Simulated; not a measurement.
# Co2C2O6V4Zr2, RPBE: a self-consistent calculation at fixed positions

Program: an electronic-structure code (development build), plane waves with its own PAW datasets. The cell is a stack of two films. It was generated, and needn't be a real material.

## Input

Lengths are in Å, energies in eV and positions fractional. Keys for the starting density, mixing and convergence are left out.

```yaml
crystal:
  lattice:
    - [5.199074, 0.001857, -0.089141]
    - [-2.601142, -4.506833, 0.219431]
    - [-0.174933, -0.396236, 9.402273]
  atoms:
    - { symbol: Co, position: [0.811726, 0.877111, 0.178585] }
    - { symbol: Co, position: [0.469825, 0.188887, 0.394631] }
    - { symbol: C, position: [0.479509, 0.204876, 0.048348] }
    - { symbol: C, position: [0.149601, 0.551547, 0.280487] }
    - { symbol: O, position: [0.492573, 0.484576, 0.056907] }
    - { symbol: O, position: [0.751117, 0.197798, 0.056223] }
    - { symbol: O, position: [0.218687, 0.942338, 0.050366] }
    - { symbol: O, position: [0.15549, 0.260684, 0.282823] }
    - { symbol: O, position: [0.87077, 0.548989, 0.280218] }
    - { symbol: O, position: [0.426898, 0.814013, 0.280365] }
    - { symbol: V, position: [0.684338, 0.904937, 0.853194] }
    - { symbol: V, position: [0.68627, 0.416338, 0.851859] }
    - { symbol: V, position: [0.520744, 0.582534, 0.603193] }
    - { symbol: V, position: [0.168569, 0.395115, 0.853357] }
    - { symbol: Zr, position: [0.844097, 0.226695, 0.551735] }
    - { symbol: Zr, position: [0.168716, 0.890452, 0.670749] }
kpoints:
  mp_grid: { grid: [4, 4, 2], shift: [0.5, 0.5, 0.5] }
magnetization:
  spin_polarized: false
scf:
  occupations: { method: fermi_dirac }
  lower_state_search: "off"
hamiltonian:
  pseudopotentials: { kind: paw }
  xc: rpbe
basis:
  ecutwfc: 420
```

## Result

- Free energy: -34217.8132 eV per cell, -2138.6133 eV per atom (its zero depends on the PAW datasets)
- Energy extrapolated to zero smearing: -34217.5320 eV per cell
- Valence electrons: 154
- k-points at the start of the run: 16
- Spin: not polarised

Electrons near each atom are the smooth valence density's integral over a sphere (radii in Å: Co 1.39, C 1.06, O 0.95, V 1.40, Zr 1.40). The spheres may overlap, only waves up to 11 Å⁻¹ are summed, and the values aren't ionic charges.

| Atom | Electrons |
|---|---|
| Co 1 | 16.35 |
| Co 2 | 16.55 |
| C 3 | 4.94 |
| C 4 | 4.41 |
| O 5 | 5.72 |
| O 6 | 5.76 |
| O 7 | 5.76 |
| O 8 | 5.64 |
| O 9 | 5.71 |
| O 10 | 5.74 |
| V 11 | 12.11 |
| V 12 | 12.43 |
| V 13 | 11.96 |
| V 14 | 12.11 |
| Zr 15 | 10.09 |
| Zr 16 | 9.95 |

Long-wave Fourier components of the smooth valence density, as its integral over the cell times exp(-iG·r), in electrons:

| h k l | d, Å | Re | Im |
|---|---|---|---|
| 0 0 1 | 9.376 | 6.69 | -2.32 |
| 0 0 2 | 4.688 | -12.4 | 5.86 |
| 1 0 0 | 4.502 | -17.0 | 16.1 |
| 1 -1 0 | 4.496 | 9.02 | -0.23 |
| 0 1 0 | 4.495 | 2.26 | -11.2 |
| 0 1 1 | 4.187 | 1.50 | -6.97 |
| 1 -1 -1 | 4.172 | 14.7 | 9.87 |
| 1 0 1 | 4.073 | 7.21 | 9.01 |
| 1 0 -1 | 4.043 | 5.90 | 10.9 |
| 1 -1 1 | 3.946 | 0.64 | 6.91 |
| 0 1 -1 | 3.931 | 0.93 | 19.8 |
| 0 1 2 | 3.384 | 23.8 | -29.7 |
| 1 -1 -2 | 3.367 | -11.5 | 6.41 |
| 1 0 2 | 3.263 | -9.01 | -10.1 |

This state isn't known to be the ground state.
